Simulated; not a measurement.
# Mg2Ge2O6C, r2SCAN with spin-orbit coupling: a self-consistent calculation at fixed positions

Program: an electronic-structure code (development build), plane waves with its own PAW datasets. The cell is a crystal's, with a point defect. It was generated, and needn't be a real material.

## Input

Lengths are in Å, energies in eV and positions fractional. Keys for the starting density, mixing and convergence are left out.

```yaml
crystal:
  lattice:
    - [2.814204, 4.394128, -0.020368]
    - [-2.539059, 4.235273, -0.002233]
    - [-2.6476, 1.346696, 4.823441]
  atoms:
    - { symbol: Mg, position: [0.379228, 0.287112, 0.095347] }
    - { symbol: Mg, position: [0.616144, 0.692209, 0.928111] }
    - { symbol: Ge, position: [0.187234, 0.637056, 0.457843] }
    - { symbol: Ge, position: [0.847874, 0.32665, 0.532078] }
    - { symbol: O, position: [0.596327, 0.165907, 0.760881] }
    - { symbol: O, position: [0.254813, 0.820843, 0.743051] }
    - { symbol: O, position: [0.952158, 0.497628, 0.732397] }
    - { symbol: O, position: [0.410575, 0.731709, 0.245857] }
    - { symbol: O, position: [0.769936, 0.182614, 0.270419] }
    - { symbol: O, position: [0.016996, 0.575835, 0.241489] }
    - { symbol: C, position: [0.586887, 0.077929, 0.524533] }
kpoints:
  mp_grid: { grid: [4, 5, 4], shift: [0.0, 0.5, 0.5] }
magnetization:
  noncollinear: true
  spin_orbit: true
scf:
  occupations: { method: fermi_dirac }
hamiltonian:
  pseudopotentials: { kind: paw_fr }
  xc: r2scan
basis:
  ecutwfc: 500
```

## Result

- Free energy: -16109.9034 eV per cell, -1464.5367 eV per atom (its zero depends on the PAW datasets)
- Energy extrapolated to zero smearing: -16109.8385 eV per cell
- Valence electrons: 88
- k-points at the start of the run: 40
- Spin: spinor wavefunctions, with every site's spin moment under 0.01 μB

Electrons near each atom are the smooth valence density's integral over a sphere (radii in Å: Mg 1.40, Ge 1.40, O 0.95, C 1.06). The spheres may overlap, only waves up to 11 Å⁻¹ are summed, and the values aren't ionic charges.

| Atom | Electrons |
|---|---|
| Mg 1 | 9.30 |
| Mg 2 | 10.03 |
| Ge 3 | 14.20 |
| Ge 4 | 13.56 |
| O 5 | 5.77 |
| O 6 | 5.72 |
| O 7 | 5.70 |
| O 8 | 5.79 |
| O 9 | 5.75 |
| O 10 | 5.86 |
| C 11 | 3.80 |

Long-wave Fourier components of the smooth valence density, as its integral over the cell times exp(-iG·r), in electrons:

| h k l | d, Å | Re | Im |
|---|---|---|---|
| 0 0 1 | 4.818 | -12.0 | -1.30 |
| 1 0 0 | 4.435 | -1.79 | 1.17 |
| 0 1 1 | 4.232 | 4.62 | 7.50 |
| 1 1 0 | 4.135 | 5.46 | 3.38 |
| 1 0 -1 | 3.939 | -10.8 | -0.37 |
| 0 1 0 | 3.767 | -17.2 | 0.18 |
| 1 1 1 | 3.693 | -3.52 | -5.72 |
| 1 0 1 | 2.847 | -22.6 | -0.55 |
| 0 1 2 | 2.802 | -22.3 | -3.85 |
| 1 1 -1 | 2.775 | -21.1 | 0.48 |
| 1 -1 -1 | 2.673 | 23.5 | -1.59 |
| 2 1 0 | 2.598 | 14.3 | -3.72 |
| 1 2 1 | 2.468 | 18.5 | 4.58 |
| 1 0 -2 | 2.468 | 1.72 | 1.53 |

A later search on this cell and these settings reached a lower state, so the state above isn't the ground state.
